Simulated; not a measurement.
# S8Cu4Cd2Ge2, r2SCAN: a self-consistent calculation at fixed positions

Program: an electronic-structure code (development build), plane waves with its own PAW datasets. The cell is strained, with displaced atoms. It was generated, and needn't be a real material.

## Input

Lengths are in Å, energies in eV and positions fractional. Keys for the starting density, mixing and convergence are left out.

```yaml
crystal:
  lattice:
    - [7.496283, -0.032409, -0.025972]
    - [-0.027619, 6.570802, -0.141647]
    - [-0.021269, -0.136115, 6.377943]
  atoms:
    - { symbol: S, position: [0.224261, 0.347163, 0.353333] }
    - { symbol: S, position: [0.282443, 0.659088, 0.85708] }
    - { symbol: S, position: [0.769559, 0.336647, 0.356627] }
    - { symbol: S, position: [0.726811, 0.658467, 0.853891] }
    - { symbol: S, position: [0.001509, 0.191958, 0.831184] }
    - { symbol: S, position: [0.506326, 0.791415, 0.338573] }
    - { symbol: Cu, position: [0.255637, 0.32319, 0.007996] }
    - { symbol: Cu, position: [0.245509, 0.673801, 0.505332] }
    - { symbol: Cu, position: [0.746399, 0.320995, 0.000832] }
    - { symbol: Cu, position: [0.754807, 0.671009, 0.504944] }
    - { symbol: S, position: [0.000311, 0.845954, 0.39735] }
    - { symbol: S, position: [0.497225, 0.146888, 0.891015] }
    - { symbol: Cd, position: [0.002835, 0.851282, 0.004272] }
    - { symbol: Cd, position: [0.501066, 0.143243, 0.489319] }
    - { symbol: Ge, position: [0.995965, 0.176399, 0.490806] }
    - { symbol: Ge, position: [0.494798, 0.824922, 0.990402] }
kpoints:
  mp_grid: { grid: [3, 3, 3], shift: [0.5, 0.5, 0.5] }
magnetization:
  spin_polarized: false
scf:
  occupations: { method: fermi_dirac }
  lower_state_search: "off"
hamiltonian:
  pseudopotentials: { kind: paw }
  xc: r2scan
basis:
  ecutwfc: 500
```

## Result

- Free energy: -58921.4695 eV per cell, -3682.5918 eV per atom (its zero depends on the PAW datasets)
- Energy extrapolated to zero smearing: -58921.4695 eV per cell
- Valence electrons: 192
- k-points at the start of the run: 14
- Spin: not polarised

Electrons near each atom are the smooth valence density's integral over a sphere (radii in Å: S 1.32, Cu 1.40, Cd 1.40, Ge 1.40). The spheres may overlap, only waves up to 11 Å⁻¹ are summed, and the values aren't ionic charges.

| Atom | Electrons |
|---|---|
| S 1 | 5.50 |
| S 2 | 5.61 |
| S 3 | 5.52 |
| S 4 | 5.49 |
| S 5 | 5.52 |
| S 6 | 5.49 |
| Cu 7 | 18.75 |
| Cu 8 | 18.75 |
| Cu 9 | 18.69 |
| Cu 10 | 18.79 |
| S 11 | 5.51 |
| S 12 | 5.51 |
| Cd 13 | 18.73 |
| Cd 14 | 18.74 |
| Ge 15 | 13.48 |
| Ge 16 | 13.55 |

Long-wave Fourier components of the smooth valence density, as the integral over the cell of the density times exp(-iG·r), in electrons:

| h k l | d, Å | Re | Im |
|---|---|---|---|
| 1 0 0 | 7.496 | -0.34 | -0.14 |
| 0 1 0 | 6.566 | -0.93 | 0.10 |
| 0 0 1 | 6.373 | -0.26 | -1.23 |
| 1 -1 0 | 4.961 | -1.22 | -4.01 |
| 1 1 0 | 4.918 | 0.91 | 3.94 |
| 1 0 -1 | 4.873 | 4.65 | -0.65 |
| 1 0 1 | 4.839 | 3.47 | -2.01 |
| 0 1 -1 | 4.675 | 4.47 | -13.4 |
| 0 1 1 | 4.478 | -2.64 | -14.3 |
| 1 -1 1 | 3.968 | 7.73 | -0.98 |
| 1 1 -1 | 3.965 | 6.66 | -0.63 |
| 1 -1 -1 | 3.863 | 8.96 | -0.05 |
| 1 1 1 | 3.826 | 10.4 | 0.85 |
| 2 0 0 | 3.748 | -11.1 | 0.85 |

This state isn't known to be the ground state.
